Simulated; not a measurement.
# Ga4Zr4Ge4, a composed functional: a self-consistent calculation at fixed positions

Program: an electronic-structure code (development build), plane waves with its own PAW datasets. The cell is a known structure type with other elements put in, then strained and with its atoms displaced. It was generated, and needn't be a real material.

## Input

Lengths are in Å, energies in eV and positions fractional. Keys for the starting density, mixing and convergence are left out.

```yaml
crystal:
  lattice:
    - [6.731807, -0.000831, 0.00122]
    - [-0.000496, 4.018895, 0.0002]
    - [0.001404, 0.000386, 7.744059]
  atoms:
    - { symbol: Ga, position: [0.151237, 0.246647, 0.054012] }
    - { symbol: Ga, position: [0.385183, 0.761305, 0.555645] }
    - { symbol: Ga, position: [0.626615, 0.251835, 0.443861] }
    - { symbol: Ga, position: [0.870649, 0.744484, 0.93469] }
    - { symbol: Zr, position: [0.048069, 0.245143, 0.686722] }
    - { symbol: Zr, position: [0.470657, 0.791179, 0.180208] }
    - { symbol: Zr, position: [0.501096, 0.260894, 0.817176] }
    - { symbol: Zr, position: [0.947778, 0.76545, 0.338169] }
    - { symbol: Ge, position: [0.268768, 0.239831, 0.393562] }
    - { symbol: Ge, position: [0.274145, 0.750554, 0.860383] }
    - { symbol: Ge, position: [0.752118, 0.245515, 0.130325] }
    - { symbol: Ge, position: [0.74689, 0.791584, 0.618618] }
kpoints:
  mp_grid: { grid: [3, 5, 3], shift: [0.0, 0.5, 0.5] }
magnetization:
  spin_polarized: false
scf:
  occupations: { method: methfessel_paxton, width: 0.1778 }
  lower_state_search: "off"
hamiltonian:
  pseudopotentials: { kind: paw }
  xc: { exchange: { b88: 0.5, pbe: 0.5 }, correlation: vwn5 }
basis:
  ecutwfc: 420
```

## Result

- Free energy: -49578.5928 eV per cell, -4131.5494 eV per atom (its zero depends on the PAW datasets)
- Energy extrapolated to zero smearing: -49578.5903 eV per cell
- Valence electrons: 156
- k-points at the start of the run: 23
- Spin: not polarised

Electrons near each atom are the smooth valence density's integral over a sphere (radii in Å: Ga 1.40, Zr 1.40, Ge 1.40). The spheres may overlap, only waves up to 11 Å⁻¹ are summed, and the values aren't ionic charges.

| Atom | Electrons |
|---|---|
| Ga 1 | 12.17 |
| Ga 2 | 12.46 |
| Ga 3 | 12.42 |
| Ga 4 | 12.16 |
| Zr 5 | 10.12 |
| Zr 6 | 10.14 |
| Zr 7 | 10.24 |
| Zr 8 | 10.11 |
| Ge 9 | 13.35 |
| Ge 10 | 13.48 |
| Ge 11 | 13.25 |
| Ge 12 | 13.40 |

Long-wave Fourier components of the smooth valence density, as its integral over the cell times exp(-iG·r), in electrons:

| h k l | d, Å | Re | Im |
|---|---|---|---|
| 0 0 1 | 7.744 | -3.64 | 2.88 |
| 1 0 0 | 6.732 | -6.53 | -1.74 |
| 1 0 1 | 5.082 | 18.1 | -1.34 |
| 1 0 -1 | 5.080 | 8.38 | -2.20 |
| 0 1 0 | 4.019 | 6.99 | -0.69 |
| 0 0 2 | 3.872 | 12.6 | 1.95 |
| 0 1 1 | 3.567 | -21.1 | -2.13 |
| 0 1 -1 | 3.567 | 15.3 | 0.25 |
| 1 -1 0 | 3.451 | 3.25 | 1.06 |
| 1 1 0 | 3.450 | -5.51 | 1.28 |
| 2 0 0 | 3.366 | -19.4 | 8.50 |
| 1 0 2 | 3.357 | 17.2 | 0.00 |
| 1 0 -2 | 3.356 | -18.0 | -0.23 |
| 1 -1 1 | 3.152 | -8.81 | 2.78 |

This state isn't known to be the ground state.
